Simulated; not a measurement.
# TaN2F6, r2SCAN: a self-consistent calculation at fixed positions

Program: an electronic-structure code (development build), plane waves with its own PAW datasets. The cell is a known structure type with other elements put in, at an estimated volume. It was generated, and needn't be a real material.

## Input

Lengths are in Å, energies in eV and positions fractional. Keys for the starting density, mixing and convergence are left out.

```yaml
crystal:
  lattice:
    - [3.03982, 5.26512, 0.0]
    - [-3.03982, 5.26512, 0.0]
    - [0.0, 0.0, 4.730294]
  atoms:
    - { symbol: Ta, position: [0.0, 0.0, 0.0] }
    - { symbol: "N", position: [0.6667, 0.6666, 0.703] }
    - { symbol: "N", position: [0.3333, 0.3334, 0.297] }
    - { symbol: F, position: [0.3126, 0.8437, 0.2324] }
    - { symbol: F, position: [0.8437, 0.3126, 0.2324] }
    - { symbol: F, position: [0.8437, 0.8437, 0.2324] }
    - { symbol: F, position: [0.1563, 0.1563, 0.7676] }
    - { symbol: F, position: [0.1563, 0.6874, 0.7676] }
    - { symbol: F, position: [0.6874, 0.1563, 0.7676] }
kpoints:
  mp_grid: { grid: [4, 4, 4], shift: [0.0, 0.0, 0.5] }
magnetization:
  spin_polarized: false
scf:
  occupations: { method: gaussian, width: 0.0565 }
  lower_state_search: "off"
hamiltonian:
  pseudopotentials: { kind: paw }
  xc: r2scan
basis:
  ecutwfc: 500
```

## Result

- Free energy: -15558.9545 eV per cell, -1728.7727 eV per atom (its zero depends on the PAW datasets)
- Energy extrapolated to zero smearing: -15558.9119 eV per cell
- Valence electrons: 65
- k-points at the start of the run: 20
- Spin: not polarised

Electrons near each atom are the smooth valence density's integral over a sphere (radii in Å: Ta 1.40, N 1.02, F 0.96). The spheres may overlap, only waves up to 11 Å⁻¹ are summed, and the values aren't ionic charges.

| Atom | Electrons |
|---|---|
| Ta 1 | 11.46 |
| N 2 | 3.83 |
| N 3 | 3.83 |
| F 4 | 6.69 |
| F 5 | 6.69 |
| F 6 | 6.69 |
| F 7 | 6.69 |
| F 8 | 6.69 |
| F 9 | 6.69 |

Long-wave Fourier components of the smooth valence density, as its integral over the cell times exp(-iG·r), in electrons:

| h k l | d, Å | Re | Im |
|---|---|---|---|
| 0 1 0 | 5.265 | 14.9 | 0.00 |
| 1 0 0 | 5.265 | 14.9 | 0.00 |
| 1 1 0 | 5.265 | 14.9 | 0.00 |
| 0 0 1 | 4.730 | 11.0 | 0.00 |
| 0 1 1 | 3.519 | 12.3 | 0.00 |
| 0 1 -1 | 3.519 | 6.17 | 0.00 |
| 1 0 1 | 3.519 | 12.3 | 0.00 |
| 1 0 -1 | 3.519 | 6.17 | 0.00 |
| 1 1 1 | 3.519 | 6.17 | 0.00 |
| 1 1 -1 | 3.519 | 12.3 | 0.00 |
| 1 2 0 | 3.040 | 1.76 | 0.00 |
| 1 -1 0 | 3.040 | 1.76 | 0.00 |
| 2 1 0 | 3.040 | 1.76 | 0.00 |
| 0 2 0 | 2.633 | -12.1 | 0.00 |

This state isn't known to be the ground state.
